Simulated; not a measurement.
# I2Sr4N2F, PBE: a self-consistent calculation at fixed positions

Program: an electronic-structure code (development build), plane waves with its own PAW datasets. The cell is a crystal's, with a point defect. It was generated, and needn't be a real material.

## Input

Lengths are in Å, energies in eV and positions fractional. Keys for the starting density, mixing and convergence are left out.

```yaml
crystal:
  lattice:
    - [5.991336, 3.449857, 0.016323]
    - [-1.997172, 3.449962, 0.007363]
    - [2.005718, 1.171253, 7.686867]
  atoms:
    - { symbol: I, position: [0.994906, 0.003373, 0.994113] }
    - { symbol: I, position: [0.514345, 0.47186, 0.002509] }
    - { symbol: Sr, position: [0.216362, 0.485723, 0.821747] }
    - { symbol: Sr, position: [0.7157, 0.993607, 0.831708] }
    - { symbol: Sr, position: [0.284279, 0.962263, 0.159865] }
    - { symbol: Sr, position: [0.781983, 0.494604, 0.173412] }
    - { symbol: "N", position: [0.99808, 0.485215, 0.490835] }
    - { symbol: "N", position: [0.497855, 0.006609, 0.502351] }
    - { symbol: F, position: [0.202457, 0.989959, 0.574071] }
kpoints:
  mp_grid: { grid: [3, 5, 3], shift: [0.5, 0.0, 0.0] }
magnetization:
  spin_polarized: false
scf:
  occupations: { method: fermi_dirac }
  lower_state_search: "off"
hamiltonian:
  pseudopotentials: { kind: paw }
  xc: pbe
basis:
  ecutwfc: 420
```

## Result

- Free energy: -30763.7675 eV per cell, -3418.1964 eV per atom (its zero depends on the PAW datasets)
- Energy extrapolated to zero smearing: -30763.6193 eV per cell
- Valence electrons: 91
- k-points at the start of the run: 23
- Spin: not polarised

Electrons near each atom are the smooth valence density's integral over a sphere (radii in Å: I 1.40, Sr 1.40, N 1.02, F 0.96). The spheres may overlap, only waves up to 11 Å⁻¹ are summed, and the values aren't ionic charges.

| Atom | Electrons |
|---|---|
| I 1 | 15.76 |
| I 2 | 15.79 |
| Sr 3 | 8.40 |
| Sr 4 | 8.56 |
| Sr 5 | 8.47 |
| Sr 6 | 8.50 |
| N 7 | 4.20 |
| N 8 | 4.21 |
| F 9 | 6.54 |

Long-wave Fourier components of the smooth valence density, as its integral over the cell times exp(-iG·r), in electrons:

| h k l | d, Å | Re | Im |
|---|---|---|---|
| 0 0 1 | 7.681 | 31.8 | 3.52 |
| 1 0 0 | 6.613 | 1.91 | -4.54 |
| 1 0 1 | 5.941 | 1.40 | 8.65 |
| 1 0 -1 | 4.416 | -5.03 | 5.61 |
| 0 1 0 | 3.986 | 6.05 | -1.66 |
| 1 0 2 | 3.843 | -4.71 | -1.70 |
| 0 0 2 | 3.841 | 23.4 | -4.53 |
| 0 1 1 | 3.544 | -3.32 | 2.19 |
| 0 1 -1 | 3.533 | -5.27 | -5.35 |
| 2 0 1 | 3.421 | 18.6 | -0.67 |
| 1 -1 0 | 3.419 | 10.7 | -7.30 |
| 1 1 0 | 3.409 | 13.2 | -4.94 |
| 1 -1 1 | 3.310 | 9.85 | 5.10 |
| 1 1 1 | 3.310 | 10.1 | 5.03 |

This state isn't known to be the ground state.
